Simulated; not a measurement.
# Pd12Hf4, a composed functional: a self-consistent calculation at fixed positions

Program: an electronic-structure code (development build), plane waves with its own PAW datasets. The cell is a slab in vacuum. It was generated, and needn't be a real material.

## Input

Lengths are in Å, energies in eV and positions fractional. Keys for the starting density, mixing and convergence are left out.

```yaml
crystal:
  lattice:
    - [5.455844, 0.0, 0.0]
    - [0.056067, 9.498487, 0.0]
    - [0.0, 0.0, 13.322644]
  atoms:
    - { symbol: Pd, position: [0.625851, 0.030862, 0.08019] }
    - { symbol: Pd, position: [0.123439, 0.46682, 0.107005] }
    - { symbol: Pd, position: [0.886888, 0.994176, 0.282082] }
    - { symbol: Pd, position: [0.62986, 0.497271, 0.099429] }
    - { symbol: Pd, position: [0.11346, 0.958926, 0.110248] }
    - { symbol: Pd, position: [0.842042, 0.456667, 0.294052] }
    - { symbol: Pd, position: [0.13777, 0.237603, 0.213136] }
    - { symbol: Pd, position: [0.096814, 0.725806, 0.353118] }
    - { symbol: Pd, position: [0.912048, 0.25267, 0.019265] }
    - { symbol: Pd, position: [0.629297, 0.741537, 0.33034] }
    - { symbol: Pd, position: [0.632226, 0.219249, 0.208686] }
    - { symbol: Pd, position: [0.368966, 0.727479, 0.175366] }
    - { symbol: Hf, position: [0.379416, 0.23447, 0.037332] }
    - { symbol: Hf, position: [0.867637, 0.729824, 0.133161] }
    - { symbol: Hf, position: [0.372383, 0.984323, 0.253421] }
    - { symbol: Hf, position: [0.398372, 0.489686, 0.280616] }
kpoints:
  mp_grid: { grid: [4, 2, 1], shift: [0.0, 0.5, 0.0] }
magnetization:
  spin_polarized: false
scf:
  occupations: { method: fermi_dirac, width: 0.0256 }
  lower_state_search: "off"
hamiltonian:
  pseudopotentials: { kind: paw }
  xc: { exchange: r2scan, correlation: pbesol }
basis:
  ecutwfc: 500
```

## Result

- Free energy: -146905.5950 eV per cell, -9181.5997 eV per atom (its zero depends on the PAW datasets)
- Energy extrapolated to zero smearing: -146905.5804 eV per cell
- Valence electrons: 320
- k-points at the start of the run: 4
- Spin: not polarised

Electrons near each atom are the smooth valence density's integral over a sphere (radii in Å: Pd 1.40, Hf 1.40). The spheres may overlap, only waves up to 11 Å⁻¹ are summed, and the values aren't ionic charges.

| Atom | Electrons |
|---|---|
| Pd 1 | 17.52 |
| Pd 2 | 17.45 |
| Pd 3 | 17.35 |
| Pd 4 | 17.40 |
| Pd 5 | 17.55 |
| Pd 6 | 17.34 |
| Pd 7 | 17.46 |
| Pd 8 | 17.23 |
| Pd 9 | 17.33 |
| Pd 10 | 17.41 |
| Pd 11 | 17.52 |
| Pd 12 | 17.59 |
| Hf 13 | 24.03 |
| Hf 14 | 23.81 |
| Hf 15 | 24.09 |
| Hf 16 | 23.95 |

Long-wave Fourier components of the smooth valence density, as its integral over the cell times exp(-iG·r), in electrons:

| h k l | d, Å | Re | Im |
|---|---|---|---|
| 0 0 1 | 13.323 | 99.6 | -231 |
| 0 1 0 | 9.498 | -2.29 | -5.94 |
| 0 1 1 | 7.734 | 24.1 | -40.9 |
| 0 1 -1 | 7.734 | -8.97 | -46.4 |
| 0 0 2 | 6.661 | -71.1 | -73.7 |
| 1 0 0 | 5.456 | -8.72 | -4.91 |
| 0 1 2 | 5.454 | -21.6 | -40.0 |
| 0 1 -2 | 5.454 | 21.9 | -22.7 |
| 1 0 1 | 5.049 | -7.77 | 9.18 |
| 1 0 -1 | 5.049 | 4.30 | -11.5 |
| 0 2 0 | 4.749 | -3.36 | -3.28 |
| 1 1 0 | 4.743 | -6.60 | 4.97 |
| 1 -1 0 | 4.719 | 9.72 | -14.5 |
| 0 2 1 | 4.473 | -12.3 | -18.1 |

This state isn't known to be the ground state.
